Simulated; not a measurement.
# Tl3Tb, PBE: a self-consistent calculation at fixed positions

Program: an electronic-structure code (development build), plane waves with its own PAW datasets. The cell is strained, with displaced atoms. It was generated, and needn't be a real material.

## Input

Lengths are in Å, energies in eV and positions fractional. Keys for the starting density, mixing and convergence are left out.

```yaml
crystal:
  lattice:
    - [4.782827, -0.033257, 0.060245]
    - [-0.033257, 4.715868, -0.013107]
    - [0.060245, -0.013107, 4.878843]
  atoms:
    - { symbol: Tl, position: [0.989356, 0.517865, 0.462454] }
    - { symbol: Tl, position: [0.472174, 0.025013, 0.476647] }
    - { symbol: Tl, position: [0.473447, 0.46385, 0.032162] }
    - { symbol: Tb, position: [0.020443, 0.990036, 0.99259] }
kpoints:
  mp_grid: { grid: [4, 4, 4], shift: [0.0, 0.5, 0.0] }
magnetization:
  spin_polarized: false
scf:
  occupations: { method: gaussian, width: 0.0145 }
  lower_state_search: "off"
hamiltonian:
  pseudopotentials: { kind: paw }
  xc: pbe
basis:
  ecutwfc: 420
```

## Result

- Free energy: -44271.4854 eV per cell, -11067.8713 eV per atom (its zero depends on the PAW datasets)
- Energy extrapolated to zero smearing: -44271.4839 eV per cell
- Valence electrons: 58
- k-points at the start of the run: 32
- Spin: not polarised

Electrons near each atom are the smooth valence density's integral over a sphere (radii in Å: Tl 1.40, Tb 1.40). The spheres may overlap, only waves up to 11 Å⁻¹ are summed, and the values aren't ionic charges.

| Atom | Electrons |
|---|---|
| Tl 1 | 11.33 |
| Tl 2 | 11.33 |
| Tl 3 | 11.35 |
| Tb 4 | 16.84 |

Long-wave Fourier components of the smooth valence density, as the integral over the cell of the density times exp(-iG·r), in electrons:

| h k l | d, Å | Re | Im |
|---|---|---|---|
| 0 0 1 | 4.878 | 5.45 | -5.08 |
| 1 0 0 | 4.781 | 5.39 | -4.65 |
| 0 1 0 | 4.715 | 5.38 | -1.70 |
| 1 0 1 | 3.458 | 4.77 | -0.69 |
| 0 1 -1 | 3.399 | 5.41 | -3.37 |
| 0 1 1 | 3.381 | 4.68 | 2.18 |
| 1 -1 0 | 3.381 | 5.12 | -6.81 |
| 1 0 -1 | 3.373 | 5.25 | -3.47 |
| 1 1 0 | 3.334 | 4.17 | 2.30 |
| 1 -1 1 | 2.807 | 28.6 | 2.27 |
| 1 1 1 | 2.770 | 29.4 | 3.20 |
| 1 -1 -1 | 2.751 | 29.1 | -0.87 |
| 1 1 -1 | 2.735 | 27.9 | -0.25 |
| 0 0 2 | 2.439 | 24.3 | 2.71 |

This state isn't known to be the ground state. Spin polarisation was switched off, and a magnetic state may lie much lower.
